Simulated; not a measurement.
# Ni2F6Na2, PBE +U: a self-consistent calculation at fixed positions

Program: an electronic-structure code (development build), plane waves with its own PAW datasets. The cell is a known structure type with other elements put in, at an estimated volume. It was generated, and needn't be a real material.

## Input

Lengths are in Å, energies in eV and positions fractional. Keys for the starting density, mixing and convergence are left out.

```yaml
crystal:
  lattice:
    - [0.0, 4.05630699, 4.05630699]
    - [4.05630699, 0.0, 4.05630699]
    - [4.05630699, 4.05630699, 0.0]
  atoms:
    - { symbol: Ni, position: [0.0, 0.0, 0.0], spin: 2.0 }
    - { symbol: Ni, position: [0.5, 0.5, 0.5], spin: 2.0 }
    - { symbol: F, position: [0.75, 0.25, 0.25] }
    - { symbol: F, position: [0.25, 0.75, 0.75] }
    - { symbol: F, position: [0.25, 0.75, 0.25] }
    - { symbol: F, position: [0.75, 0.25, 0.75] }
    - { symbol: F, position: [0.25, 0.25, 0.75] }
    - { symbol: F, position: [0.75, 0.75, 0.25] }
    - { symbol: Na, position: [0.25, 0.25, 0.25] }
    - { symbol: Na, position: [0.75, 0.75, 0.75] }
kpoints:
  mp_grid: { grid: [4, 4, 4], shift: [0.0, 0.0, 0.0] }
magnetization:
  spin_polarized: true
scf:
  occupations: { method: fermi_dirac }
  lower_state_search: full
hamiltonian:
  pseudopotentials: { kind: paw }
  xc: pbe
  hubbard:
    projectors: all-electron-ortho-atomic
    sites: [{ species: Ni, l: d, u_eff: 4.59 }]
basis:
  ecutwfc: 420
```

## Result

- Free energy: -19505.5014 eV per cell, -1950.5501 eV per atom (its zero depends on the PAW datasets)
- Energy extrapolated to zero smearing: -19505.5014 eV per cell
- Valence electrons: 96
- k-points at the start of the run: 36 (the crystal's symmetry wasn't imposed)
- Spin: collinear
- Total spin moment of the cell: about 0.0 μB

Electrons near each atom are the smooth valence density's integral over a sphere (radii in Å: Ni 1.38, F 0.96, Na 1.40). The spheres may overlap, only waves up to 11 Å⁻¹ are summed, and the values aren't ionic charges. The spin moments are the program's own, from other spheres that don't overlap.

| Atom | Electrons | Spin moment, μB |
|---|---|---|
| Ni 1 | 17.47 | -1.72 |
| Ni 2 | 17.47 | 1.72 |
| F 3 | 6.72 | 0.00 |
| F 4 | 6.72 | 0.00 |
| F 5 | 6.72 | 0.00 |
| F 6 | 6.72 | 0.00 |
| F 7 | 6.72 | 0.00 |
| F 8 | 6.72 | 0.00 |
| Na 9 | 8.10 | 0.00 |
| Na 10 | 8.10 | 0.00 |

Long-wave Fourier components of the smooth valence density, as the integral over the cell of the density times exp(-iG·r), in electrons:

| h k l | d, Å | Re | Im |
|---|---|---|---|
| 0 1 1 | 4.056 | 27.7 | 0.00 |
| 1 0 1 | 4.056 | 27.7 | 0.00 |
| 1 1 0 | 4.056 | 27.7 | 0.00 |
| 0 1 -1 | 2.868 | 28.4 | 0.00 |
| 1 0 -1 | 2.868 | 28.4 | 0.00 |
| 1 1 2 | 2.868 | 28.4 | 0.00 |
| 1 -1 0 | 2.868 | 28.4 | 0.00 |
| 1 2 1 | 2.868 | 28.4 | 0.00 |
| 2 1 1 | 2.868 | 28.4 | 0.00 |
| 0 0 2 | 2.342 | -16.2 | 0.00 |
| 0 2 0 | 2.342 | -16.2 | 0.00 |
| 2 0 0 | 2.342 | -16.2 | 0.00 |
| 2 2 2 | 2.342 | -16.2 | 0.00 |
| 0 2 2 | 2.028 | 56.2 | 0.00 |

This state isn't known to be the ground state.
